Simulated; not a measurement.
# S4K2Na2, PBE: a self-consistent calculation at fixed positions

Program: an electronic-structure code (development build), plane waves with its own PAW datasets. The cell is a known structure type with other elements put in, at an estimated volume. It was generated, and needn't be a real material.

## Input

Lengths are in Å, energies in eV and positions fractional. Keys for the starting density, mixing and convergence are left out.

```yaml
crystal:
  lattice:
    - [1.802389, 3.121828, 0.0]
    - [-1.802389, 3.121828, 0.0]
    - [0.0, 0.0, 15.550026]
  atoms:
    - { symbol: S, position: [0.3333, 0.3334, 0.142] }
    - { symbol: S, position: [0.6666, 0.6667, 0.642] }
    - { symbol: S, position: [0.3333, 0.3334, 0.358] }
    - { symbol: S, position: [0.6667, 0.6667, 0.858] }
    - { symbol: K, position: [0.0, 0.0, 0.25] }
    - { symbol: K, position: [0.0, 0.0, 0.75] }
    - { symbol: Na, position: [0.0, 0.0, 0.0] }
    - { symbol: Na, position: [0.0, 0.0, 0.5] }
kpoints:
  mp_grid: { grid: [6, 6, 2], shift: [0.0, 0.0, 0.5] }
magnetization:
  spin_polarized: false
scf:
  occupations: { method: fermi_dirac }
  lower_state_search: "off"
hamiltonian:
  pseudopotentials: { kind: paw }
  xc: pbe
basis:
  ecutwfc: 420
```

## Result

- Free energy: -9656.0277 eV per cell, -1207.0035 eV per atom (its zero depends on the PAW datasets)
- Energy extrapolated to zero smearing: -9655.8698 eV per cell
- Valence electrons: 60
- k-points at the start of the run: 21
- Spin: not polarised

Electrons near each atom are the smooth valence density's integral over a sphere (radii in Å: S 1.32, K 1.40, Na 1.40). The spheres may overlap, only waves up to 11 Å⁻¹ are summed, and the values aren't ionic charges.

| Atom | Electrons |
|---|---|
| S 1 | 5.13 |
| S 2 | 5.13 |
| S 3 | 5.13 |
| S 4 | 5.13 |
| K 5 | 8.20 |
| K 6 | 8.20 |
| Na 7 | 8.22 |
| Na 8 | 8.22 |

Long-wave Fourier components of the smooth valence density, as its integral over the cell times exp(-iG·r), in electrons:

| h k l | d, Å | Re | Im |
|---|---|---|---|
| 0 0 2 | 7.775 | -3.88 | 0.00 |
| 0 0 4 | 3.888 | 13.2 | 0.00 |
| 0 1 0 | 3.122 | 18.4 | 0.00 |
| 1 1 0 | 3.122 | 18.4 | 0.00 |
| 1 0 0 | 3.122 | 18.4 | 0.00 |
| 0 1 1 | 3.061 | -7.40 | 0.00 |
| 0 1 -1 | 3.061 | 7.40 | 0.00 |
| 1 1 1 | 3.061 | 7.40 | 0.00 |
| 1 1 -1 | 3.061 | -7.40 | 0.00 |
| 1 0 1 | 3.061 | -7.40 | 0.00 |
| 1 0 -1 | 3.061 | 7.40 | 0.00 |
| 0 1 2 | 2.897 | 4.33 | 0.00 |
| 0 1 -2 | 2.897 | 4.33 | 0.00 |
| 1 0 2 | 2.897 | 4.33 | 0.00 |

This state isn't known to be the ground state.
